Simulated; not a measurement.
# P18Sr18, r2SCAN: a self-consistent calculation at fixed positions

Program: an electronic-structure code (development build), plane waves with its own PAW datasets. The cell is a slab in vacuum. It was generated, and needn't be a real material.

## Input

Lengths are in Å, energies in eV and positions fractional. Keys for the starting density, mixing and convergence are left out.

```yaml
crystal:
  lattice:
    - [5.871648, 0.0, 0.0]
    - [-0.037761, -8.15061, 0.0]
    - [0.0, 0.0, 30.175162]
  atoms:
    - { symbol: P, position: [0.186914, 0.402774, 0.049088] }
    - { symbol: P, position: [0.138284, 0.916475, 0.274195] }
    - { symbol: P, position: [0.131379, 0.405127, 0.513312] }
    - { symbol: P, position: [0.829392, 0.425522, 0.043783] }
    - { symbol: P, position: [0.767237, 0.91667, 0.277233] }
    - { symbol: P, position: [0.734754, 0.429849, 0.51122] }
    - { symbol: P, position: [0.185264, 0.918822, 0.119053] }
    - { symbol: P, position: [0.143499, 0.452765, 0.355866] }
    - { symbol: P, position: [0.115909, 0.920482, 0.58873] }
    - { symbol: P, position: [0.791539, 0.925021, 0.119818] }
    - { symbol: P, position: [0.790442, 0.41248, 0.349054] }
    - { symbol: P, position: [0.739143, 0.925916, 0.579884] }
    - { symbol: P, position: [0.281084, 0.410019, 0.198621] }
    - { symbol: P, position: [0.245394, 0.932342, 0.438627] }
    - { symbol: P, position: [0.255747, 0.420883, 0.653177] }
    - { symbol: P, position: [0.688102, 0.397721, 0.198627] }
    - { symbol: P, position: [0.660831, 0.936591, 0.43323] }
    - { symbol: P, position: [0.599406, 0.410832, 0.663951] }
    - { symbol: Sr, position: [0.017947, 0.780104, 0.039123] }
    - { symbol: Sr, position: [0.983725, 0.287819, 0.263412] }
    - { symbol: Sr, position: [0.922369, 0.778985, 0.504459] }
    - { symbol: Sr, position: [0.972284, 0.272014, 0.128802] }
    - { symbol: Sr, position: [0.976388, 0.762035, 0.364366] }
    - { symbol: Sr, position: [0.907567, 0.240948, 0.594968] }
    - { symbol: Sr, position: [0.97998, 0.724775, 0.198542] }
    - { symbol: Sr, position: [0.929253, 0.232167, 0.429571] }
    - { symbol: Sr, position: [0.914152, 0.720329, 0.66596] }
    - { symbol: Sr, position: [0.454352, 0.60046, 0.110501] }
    - { symbol: Sr, position: [0.500641, 0.102385, 0.339762] }
    - { symbol: Sr, position: [0.436634, 0.612805, 0.579057] }
    - { symbol: Sr, position: [0.516186, 0.098028, 0.052577] }
    - { symbol: Sr, position: [0.462221, 0.606769, 0.286724] }
    - { symbol: Sr, position: [0.44225, 0.09496, 0.518832] }
    - { symbol: Sr, position: [0.510835, 0.060975, 0.196524] }
    - { symbol: Sr, position: [0.48285, 0.560186, 0.431466] }
    - { symbol: Sr, position: [0.431608, 0.061085, 0.663467] }
kpoints:
  mp_grid: { grid: [3, 3, 1], shift: [0.5, 0.5, 0.0] }
magnetization:
  spin_polarized: false
scf:
  occupations: { method: cold, width: 0.0767 }
  lower_state_search: "off"
hamiltonian:
  pseudopotentials: { kind: paw }
  xc: r2scan
basis:
  ecutwfc: 500
```

## Result

- Free energy: -77691.4850 eV per cell, -2158.0968 eV per atom (its zero depends on the PAW datasets)
- Energy extrapolated to zero smearing: -77691.4841 eV per cell
- Valence electrons: 270
- k-points at the start of the run: 5
- Spin: not polarised

Electrons near each atom are the smooth valence density's integral over a sphere (radii in Å: P 1.39, Sr 1.40). The spheres may overlap, only waves up to 11 Å⁻¹ are summed, and the values aren't ionic charges.

| Atom | Electrons |
|---|---|
| P 1 | 4.64 |
| P 2 | 4.63 |
| P 3 | 4.46 |
| P 4 | 4.57 |
| P 5 | 4.68 |
| P 6 | 4.53 |
| P 7 | 4.58 |
| P 8 | 4.77 |
| P 9 | 4.64 |
| P 10 | 4.59 |
| P 11 | 4.77 |
| P 12 | 4.73 |
| P 13 | 4.53 |
| P 14 | 4.44 |
| P 15 | 4.69 |
| P 16 | 4.57 |
| P 17 | 4.50 |
| P 18 | 4.68 |
| Sr 19 | 8.06 |
| Sr 20 | 8.14 |
| Sr 21 | 8.13 |
| Sr 22 | 8.14 |
| Sr 23 | 8.12 |
| Sr 24 | 8.13 |
| Sr 25 | 8.07 |
| Sr 26 | 8.09 |
| Sr 27 | 7.99 |
| Sr 28 | 8.04 |
| Sr 29 | 8.02 |
| Sr 30 | 8.06 |
| Sr 31 | 8.01 |
| Sr 32 | 8.03 |
| Sr 33 | 8.07 |
| Sr 34 | 8.05 |
| Sr 35 | 8.01 |
| Sr 36 | 8.01 |

Long-wave Fourier components of the smooth valence density, as its integral over the cell times exp(-iG·r), in electrons:

| h k l | d, Å | Re | Im |
|---|---|---|---|
| 0 0 1 | 30.175 | -60.4 | -79.3 |
| 0 0 2 | 15.088 | 15.8 | -59.2 |
| 0 0 3 | 10.058 | 9.24 | -2.91 |
| 0 1 0 | 8.151 | 0.62 | 0.07 |
| 0 1 1 | 7.869 | -2.41 | 0.21 |
| 0 1 -1 | 7.869 | -0.25 | -2.29 |
| 0 0 4 | 7.544 | -17.2 | -12.8 |
| 0 1 2 | 7.171 | 0.29 | -0.54 |
| 0 1 -2 | 7.171 | 5.49 | 4.60 |
| 0 1 3 | 6.332 | -1.51 | 3.74 |
| 0 1 -3 | 6.332 | -5.74 | 1.06 |
| 0 0 5 | 6.035 | -4.42 | -25.2 |
| 1 0 0 | 5.872 | 8.09 | 7.57 |
| 1 0 1 | 5.763 | 5.19 | -13.2 |

This state isn't known to be the ground state.
